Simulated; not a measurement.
# Cu2O6C2H4, PBEsol: a self-consistent calculation at fixed positions

Program: an electronic-structure code (development build), plane waves with its own PAW datasets. The cell comes from a database entry, at a slightly scaled volume.

## Input

Lengths are in Å, energies in eV and positions fractional. Keys for the starting density, mixing and convergence are left out.

```yaml
crystal:
  lattice:
    - [3.267692, 0.0, 0.0]
    - [0.0, 5.957464, 0.0]
    - [-1.487084, 0.0, 7.115151]
  atoms:
    - { symbol: Cu, position: [0.5, 0.5, 0.5] }
    - { symbol: Cu, position: [0.5, 0.0, 0.5] }
    - { symbol: O, position: [0.106, 0.75, 0.4409] }
    - { symbol: O, position: [0.894, 0.25, 0.5591] }
    - { symbol: O, position: [0.4246, 0.4397, 0.2293] }
    - { symbol: O, position: [0.5754, 0.9397, 0.7707] }
    - { symbol: O, position: [0.5754, 0.5603, 0.7707] }
    - { symbol: O, position: [0.4246, 0.0603, 0.2293] }
    - { symbol: C, position: [0.4161, 0.25, 0.1517] }
    - { symbol: C, position: [0.5839, 0.75, 0.8483] }
    - { symbol: H, position: [0.399762, 0.25, 0.002705] }
    - { symbol: H, position: [0.600238, 0.75, 0.997295] }
    - { symbol: H, position: [0.048, 0.75, 0.317] }
    - { symbol: H, position: [0.952, 0.25, 0.683] }
kpoints:
  mp_grid: { grid: [6, 3, 3], shift: [0.5, 0.0, 0.5] }
magnetization:
  spin_polarized: false
scf:
  occupations: { method: fermi_dirac }
  lower_state_search: "off"
hamiltonian:
  pseudopotentials: { kind: paw }
  xc: pbesol
total_charge: -2
basis:
  ecutwfc: 420
```

## Result

- Free energy: -17082.0037 eV per cell, -1220.1431 eV per atom (its zero depends on the PAW datasets)
- Energy extrapolated to zero smearing: -17081.9369 eV per cell
- Valence electrons: 88
- k-points at the start of the run: 18
- Spin: not polarised

Electrons near each atom are the smooth valence density's integral over a sphere (radii in Å: Cu 1.40, O 0.95, C 1.06, H 0.66). The spheres may overlap, only waves up to 11 Å⁻¹ are summed, and the values aren't ionic charges.

| Atom | Electrons |
|---|---|
| Cu 1 | 19.25 |
| Cu 2 | 19.25 |
| O 3 | 5.98 |
| O 4 | 5.98 |
| O 5 | 6.00 |
| O 6 | 6.00 |
| O 7 | 6.00 |
| O 8 | 6.00 |
| C 9 | 5.70 |
| C 10 | 5.70 |
| H 11 | 0.91 |
| H 12 | 0.91 |
| H 13 | 1.33 |
| H 14 | 1.33 |

Long-wave Fourier components of the smooth valence density, as its integral over the cell times exp(-iG·r), in electrons:

| h k l | d, Å | Re | Im |
|---|---|---|---|
| 0 0 1 | 7.115 | -38.7 | 0.00 |
| 0 1 1 | 4.568 | -7.42 | 0.00 |
| 0 1 -1 | 4.568 | 7.42 | 0.00 |
| 0 0 2 | 3.558 | 18.9 | 0.00 |
| 1 0 0 | 3.199 | -43.1 | 0.00 |
| 1 0 -1 | 3.170 | 29.6 | 0.00 |
| 0 1 2 | 3.054 | -13.0 | 0.00 |
| 0 1 -2 | 3.054 | 13.0 | 0.00 |
| 0 2 0 | 2.979 | 26.6 | 0.00 |
| 1 1 0 | 2.818 | -0.09 | 0.00 |
| 1 -1 0 | 2.818 | 0.09 | 0.00 |
| 1 1 -1 | 2.798 | -18.9 | 0.00 |
| 1 -1 -1 | 2.798 | 18.9 | 0.00 |
| 0 2 1 | 2.748 | -21.6 | 0.00 |

This state isn't known to be the ground state.
